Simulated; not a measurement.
# Te2Ag2Rb2, PBEsol: a self-consistent calculation at fixed positions

Program: an electronic-structure code (development build), plane waves with its own PAW datasets. The cell is a known structure type with other elements put in, then strained and with its atoms displaced. It was generated, and needn't be a real material.

## Input

Lengths are in Å, energies in eV and positions fractional. Keys for the starting density, mixing and convergence are left out.

```yaml
crystal:
  lattice:
    - [5.929093, -0.116521, 0.060875]
    - [-0.099679, 5.193796, -0.050543]
    - [0.073889, -0.071714, 7.078402]
  atoms:
    - { symbol: Te, position: [0.252359, 0.99369, 0.293068] }
    - { symbol: Te, position: [0.750871, 0.003158, 0.699945] }
    - { symbol: Ag, position: [0.99502, 0.011279, 0.993819] }
    - { symbol: Ag, position: [0.499383, 0.005652, 0.9979] }
    - { symbol: Rb, position: [0.252992, 0.49974, 0.709921] }
    - { symbol: Rb, position: [0.760216, 0.501928, 0.29183] }
kpoints:
  mp_grid: { grid: [3, 4, 3], shift: [0.5, 0.5, 0.0] }
magnetization:
  spin_polarized: false
scf:
  occupations: { method: fermi_dirac, width: 0.1207 }
  lower_state_search: "off"
hamiltonian:
  pseudopotentials: { kind: paw }
  xc: pbesol
basis:
  ecutwfc: 420
```

## Result

- Free energy: -35284.6546 eV per cell, -5880.7758 eV per atom (its zero depends on the PAW datasets)
- Energy extrapolated to zero smearing: -35284.6545 eV per cell
- Valence electrons: 88
- k-points at the start of the run: 18
- Spin: not polarised

Electrons near each atom are the smooth valence density's integral over a sphere (radii in Å: Te 1.40, Ag 1.40, Rb 1.40). The spheres may overlap, only waves up to 11 Å⁻¹ are summed, and the values aren't ionic charges.

| Atom | Electrons |
|---|---|
| Te 1 | 14.20 |
| Te 2 | 14.21 |
| Ag 3 | 18.14 |
| Ag 4 | 18.20 |
| Rb 5 | 7.45 |
| Rb 6 | 7.45 |

Long-wave Fourier components of the smooth valence density, as the integral over the cell of the density times exp(-iG·r), in electrons:

| h k l | d, Å | Re | Im |
|---|---|---|---|
| 0 0 1 | 7.076 | 22.9 | 0.75 |
| 1 0 0 | 5.925 | 0.18 | 0.45 |
| 0 1 0 | 5.190 | 45.9 | -1.42 |
| 1 0 1 | 4.588 | -12.3 | 0.00 |
| 1 0 -1 | 4.498 | 12.0 | -0.31 |
| 0 1 -1 | 4.224 | 25.7 | -2.31 |
| 0 1 1 | 4.147 | 27.1 | -1.04 |
| 1 -1 0 | 3.981 | -1.03 | 0.95 |
| 1 1 0 | 3.832 | 0.25 | -0.10 |
| 0 0 2 | 3.538 | 1.20 | 0.76 |
| 1 -1 1 | 3.512 | -29.8 | 1.60 |
| 1 -1 -1 | 3.428 | 29.5 | -0.62 |
| 1 1 -1 | 3.371 | 28.8 | -1.27 |
| 1 1 1 | 3.368 | -28.9 | 0.28 |

This state isn't known to be the ground state.
